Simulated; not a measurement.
# Rh2GaMn, PBE with spin-orbit coupling: a self-consistent calculation at fixed positions

Program: an electronic-structure code (development build), plane waves with its own PAW datasets. The cell is a known structure type with other elements put in, at an estimated volume. It was generated, and needn't be a real material.

## Input

Lengths are in Å, energies in eV and positions fractional. Keys for the starting density, mixing and convergence are left out.

```yaml
crystal:
  lattice:
    - [0.0, 2.938417, 2.938417]
    - [2.938417, 0.0, 2.938417]
    - [2.938417, 2.938417, 0.0]
  atoms:
    - { symbol: Rh, position: [0.25, 0.25, 0.25] }
    - { symbol: Rh, position: [0.75, 0.75, 0.75] }
    - { symbol: Ga, position: [0.5, 0.5, 0.5] }
    - { symbol: Mn, position: [0.0, 0.0, 0.0] }
kpoints:
  mp_grid: { grid: [5, 5, 5], shift: [0.0, 0.0, 0.0] }
magnetization:
  noncollinear: true
  spin_orbit: true
scf:
  occupations: { method: fermi_dirac }
hamiltonian:
  pseudopotentials: { kind: paw_fr }
  xc: pbe
basis:
  ecutwfc: 420
```

## Result

- Free energy: -20491.9103 eV per cell, -5122.9776 eV per atom (its zero depends on the PAW datasets)
- Energy extrapolated to zero smearing: -20491.7518 eV per cell
- Valence electrons: 62
- k-points at the start of the run: 10
- Spin: spinor wavefunctions, with every site's spin moment under 0.01 μB

Electrons near each atom are the smooth valence density's integral over a sphere (radii in Å: Rh 1.40, Ga 1.40, Mn 1.40). The spheres may overlap, only waves up to 11 Å⁻¹ are summed, and the values aren't ionic charges.

| Atom | Electrons |
|---|---|
| Rh 1 | 16.66 |
| Rh 2 | 16.66 |
| Ga 3 | 12.64 |
| Mn 4 | 14.96 |

Long-wave Fourier components of the smooth valence density, as the integral over the cell of the density times exp(-iG·r), in electrons:

| h k l | d, Å | Re | Im |
|---|---|---|---|
| 0 1 0 | 3.393 | 1.50 | 0.00 |
| 1 0 0 | 3.393 | 1.50 | 0.00 |
| 0 0 1 | 3.393 | 1.50 | 0.00 |
| 1 1 1 | 3.393 | 1.50 | 0.00 |
| 0 1 1 | 2.938 | -1.79 | 0.00 |
| 1 0 1 | 2.938 | -1.79 | 0.00 |
| 1 1 0 | 2.938 | -1.79 | 0.00 |
| 0 1 -1 | 2.078 | 29.0 | 0.00 |
| 1 0 -1 | 2.078 | 29.0 | 0.00 |
| 1 1 2 | 2.078 | 29.0 | 0.00 |
| 1 2 1 | 2.078 | 29.0 | 0.00 |
| 1 -1 0 | 2.078 | 29.0 | 0.00 |
| 2 1 1 | 2.078 | 29.0 | 0.00 |
| 0 2 1 | 1.772 | 0.25 | 0.00 |

A later search on this cell and these settings reached a state 338 meV per atom lower, so the state above isn't the ground state.
